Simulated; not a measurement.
# Ir4As8, r2SCAN with spin-orbit coupling: a self-consistent calculation at fixed positions

Program: an electronic-structure code (development build), plane waves with its own PAW datasets. The cell is strained, with displaced atoms. It was generated, and needn't be a real material.

## Input

Lengths are in Å, energies in eV and positions fractional. Keys for the starting density, mixing and convergence are left out.

```yaml
crystal:
  lattice:
    - [6.276032, 0.18494, 0.146518]
    - [0.185453, 6.310918, 0.037427]
    - [-2.377484, -0.039201, 5.710391]
  atoms:
    - { symbol: Ir, position: [0.278168, 0.007648, 0.288955] }
    - { symbol: Ir, position: [0.720028, 0.505447, 0.199762] }
    - { symbol: Ir, position: [0.718627, 0.001532, 0.704466] }
    - { symbol: Ir, position: [0.28862, 0.497549, 0.803233] }
    - { symbol: As, position: [0.337909, 0.359187, 0.182126] }
    - { symbol: As, position: [0.656015, 0.877001, 0.310306] }
    - { symbol: As, position: [0.666653, 0.639048, 0.814518] }
    - { symbol: As, position: [0.344472, 0.137928, 0.686685] }
    - { symbol: As, position: [0.146599, 0.632025, 0.37089] }
    - { symbol: As, position: [0.843872, 0.135235, 0.124908] }
    - { symbol: As, position: [0.86172, 0.380988, 0.632609] }
    - { symbol: As, position: [0.149513, 0.875739, 0.869307] }
kpoints:
  mp_grid: { grid: [3, 3, 3], shift: [0.0, 0.0, 0.5] }
magnetization:
  noncollinear: true
  spin_orbit: true
scf:
  occupations: { method: gaussian, width: 0.1164 }
hamiltonian:
  pseudopotentials: { kind: paw_fr }
  xc: r2scan
basis:
  ecutwfc: 500
```

## Result

- Free energy: -86593.6315 eV per cell, -7216.1360 eV per atom (its zero depends on the PAW datasets)
- Energy extrapolated to zero smearing: -86593.6315 eV per cell
- Valence electrons: 188
- k-points at the start of the run: 14
- Spin: spinor wavefunctions, with every site's spin moment under 0.01 μB

Electrons near each atom are the smooth valence density's integral over a sphere (radii in Å: Ir 1.40, As 1.40). The spheres may overlap, only waves up to 11 Å⁻¹ are summed, and the values aren't ionic charges.

| Atom | Electrons |
|---|---|
| Ir 1 | 16.12 |
| Ir 2 | 16.07 |
| Ir 3 | 16.10 |
| Ir 4 | 16.10 |
| As 5 | 14.27 |
| As 6 | 14.31 |
| As 7 | 14.26 |
| As 8 | 14.33 |
| As 9 | 14.00 |
| As 10 | 14.11 |
| As 11 | 14.04 |
| As 12 | 14.08 |

Long-wave Fourier components of the smooth valence density, as the integral over the cell of the density times exp(-iG·r), in electrons:

| h k l | d, Å | Re | Im |
|---|---|---|---|
| 0 1 0 | 6.303 | 0.68 | -1.39 |
| 1 0 0 | 5.843 | -8.28 | 0.22 |
| 0 0 1 | 5.764 | 2.70 | 0.29 |
| 1 0 -1 | 5.140 | -0.52 | -0.08 |
| 1 1 0 | 4.415 | -5.69 | 0.63 |
| 0 1 1 | 4.275 | -5.07 | -1.76 |
| 0 1 -1 | 4.233 | -3.73 | 0.27 |
| 1 -1 0 | 4.165 | 2.18 | -1.10 |
| 1 1 -1 | 4.069 | 26.6 | -0.90 |
| 1 -1 -1 | 3.902 | 26.2 | -1.14 |
| 1 0 1 | 3.515 | -1.43 | 0.55 |
| 0 2 0 | 3.151 | 35.0 | -1.39 |
| 1 1 1 | 3.125 | 18.8 | -0.57 |
| 2 0 -1 | 3.098 | -1.07 | -0.71 |

This state isn't known to be the ground state.
